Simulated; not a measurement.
# Au3Hf, a composed functional: a self-consistent calculation at fixed positions

Program: an electronic-structure code (development build), plane waves with its own PAW datasets. The cell is a known structure type with other elements put in, then strained and with its atoms displaced. It was generated, and needn't be a real material.

## Input

Lengths are in Å, energies in eV and positions fractional. Keys for the starting density, mixing and convergence are left out.

```yaml
crystal:
  lattice:
    - [4.02519, -0.006208, -0.003408]
    - [-0.006208, 4.028173, 0.010207]
    - [-0.003408, 0.010207, 4.026227]
  atoms:
    - { symbol: Au, position: [0.987466, 0.509508, 0.509303] }
    - { symbol: Au, position: [0.508708, 0.98848, 0.485569] }
    - { symbol: Au, position: [0.516902, 0.517904, 0.020583] }
    - { symbol: Hf, position: [0.979725, 0.02496, 0.007732] }
kpoints:
  mp_grid: { grid: [5, 5, 5], shift: [0.5, 0.0, 0.0] }
magnetization:
  spin_polarized: false
scf:
  occupations: { method: fermi_dirac }
  lower_state_search: "off"
hamiltonian:
  pseudopotentials: { kind: paw }
  xc: { exchange: r2scan, correlation: pbe }
basis:
  ecutwfc: 500
```

## Result

- Free energy: -55216.0684 eV per cell, -13804.0171 eV per atom (its zero depends on the PAW datasets)
- Energy extrapolated to zero smearing: -55216.0126 eV per cell
- Valence electrons: 83
- k-points at the start of the run: 63
- Spin: not polarised

Electrons near each atom are the smooth valence density's integral over a sphere (radii in Å: Au 1.40, Hf 1.40). The spheres may overlap, only waves up to 11 Å⁻¹ are summed, and the values aren't ionic charges.

| Atom | Electrons |
|---|---|
| Au 1 | 18.17 |
| Au 2 | 18.19 |
| Au 3 | 18.19 |
| Hf 4 | 24.05 |

Long-wave Fourier components of the smooth valence density, as its integral over the cell times exp(-iG·r), in electrons:

| h k l | d, Å | Re | Im |
|---|---|---|---|
| 0 1 0 | 4.028 | 5.76 | 0.32 |
| 0 0 1 | 4.026 | 5.87 | -3.31 |
| 1 0 0 | 4.025 | 5.81 | 6.05 |
| 0 1 1 | 2.855 | 5.59 | -3.90 |
| 1 -1 0 | 2.852 | 5.06 | 4.66 |
| 1 0 -1 | 2.849 | 5.27 | -0.44 |
| 1 0 1 | 2.844 | 5.79 | 4.13 |
| 1 1 0 | 2.843 | 5.27 | -3.30 |
| 0 1 -1 | 2.840 | 5.45 | -1.75 |
| 1 -1 -1 | 2.332 | 39.6 | 5.65 |
| 1 1 1 | 2.325 | 40.1 | -3.52 |
| 1 -1 1 | 2.322 | 40.1 | 2.61 |
| 1 1 -1 | 2.320 | 40.5 | -0.51 |
| 0 2 0 | 2.014 | 32.7 | -5.19 |

This state isn't known to be the ground state.
